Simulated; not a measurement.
# F6CrCs2, r2SCAN +U: a self-consistent calculation at fixed positions

Program: an electronic-structure code (development build), plane waves with its own PAW datasets. The cell is strained, with displaced atoms. It was generated, and needn't be a real material.

## Input

Lengths are in Å, energies in eV and positions fractional. Keys for the starting density, mixing and convergence are left out.

```yaml
crystal:
  lattice:
    - [-0.000121, 4.447406, 4.477372]
    - [4.42649, 0.035062, 4.442189]
    - [4.502812, 4.488545, -0.04126]
  atoms:
    - { symbol: F, position: [0.804344, 0.197085, 0.188159] }
    - { symbol: F, position: [0.208505, 0.789546, 0.190262] }
    - { symbol: F, position: [0.201125, 0.847381, 0.821204] }
    - { symbol: F, position: [0.842593, 0.182487, 0.788068] }
    - { symbol: F, position: [0.185293, 0.222077, 0.80727] }
    - { symbol: F, position: [0.800956, 0.742056, 0.218715] }
    - { symbol: Cr, position: [0.967523, 0.991655, 0.997767] }
    - { symbol: Cs, position: [0.215063, 0.316325, 0.23881] }
    - { symbol: Cs, position: [0.721888, 0.748533, 0.769666] }
kpoints:
  mp_grid: { grid: [4, 4, 4], shift: [0.5, 0.5, 0.0] }
magnetization:
  spin_polarized: true
scf:
  occupations: { method: cold, width: 0.027 }
hamiltonian:
  pseudopotentials: { kind: paw }
  xc: r2scan
  hubbard:
    projectors: all-electron-ortho-atomic
    sites: [{ species: Cr, l: d, u_eff: 5.62 }]
    double_counting: amf
basis:
  ecutwfc: 500
```

## Result

- Free energy: -19620.5238 eV per cell, -2180.0582 eV per atom (its zero depends on the PAW datasets)
- Energy extrapolated to zero smearing: -19620.5238 eV per cell
- Valence electrons: 74
- k-points at the start of the run: 32
- Spin: collinear
- Total spin moment of the cell: about 0.0 μB

Electrons near each atom are the smooth valence density's integral over a sphere (radii in Å: F 0.96, Cr 1.40, Cs 1.40). The spheres may overlap, only waves up to 11 Å⁻¹ are summed, and the values aren't ionic charges. The spin moments are the program's own, from other spheres that don't overlap.

| Atom | Electrons | Spin moment, μB |
|---|---|---|
| F 1 | 6.77 | 0.01 |
| F 2 | 6.76 | -0.01 |
| F 3 | 7.03 | 0.00 |
| F 4 | 7.01 | -0.01 |
| F 5 | 6.73 | 0.00 |
| F 6 | 6.75 | 0.00 |
| Cr 7 | 17.63 | 0.00 |
| Cs 8 | 6.71 | 0.00 |
| Cs 9 | 6.69 | 0.00 |

Eigenvalues of the Hubbard occupation matrices (spin up; spin down):

- Cr 7 3d: 0.17 0.23 0.29 0.35 0.97; 0.17 0.23 0.29 0.35 0.97

Long-wave Fourier components of the smooth valence density, as its integral over the cell times exp(-iG·r), in electrons:

| h k l | d, Å | Re | Im |
|---|---|---|---|
| 0 0 1 | 5.217 | 25.6 | -0.28 |
| 1 1 1 | 5.153 | 26.0 | 1.53 |
| 1 0 0 | 5.153 | 25.7 | 1.50 |
| 0 1 0 | 5.099 | 20.0 | 0.74 |
| 1 1 0 | 4.480 | 13.8 | -1.83 |
| 0 1 1 | 4.464 | 18.1 | 6.75 |
| 1 0 1 | 4.450 | 16.4 | 0.36 |
| 1 0 -1 | 3.189 | 9.43 | -0.53 |
| 1 1 2 | 3.179 | 12.3 | 2.90 |
| 0 1 -1 | 3.159 | 7.15 | -4.20 |
| 2 1 1 | 3.155 | 8.06 | 3.23 |
| 1 2 1 | 3.135 | 9.79 | 2.19 |
| 1 -1 0 | 3.125 | 10.1 | 4.17 |
| 0 1 2 | 2.718 | 6.48 | 3.06 |

This state isn't known to be the ground state.
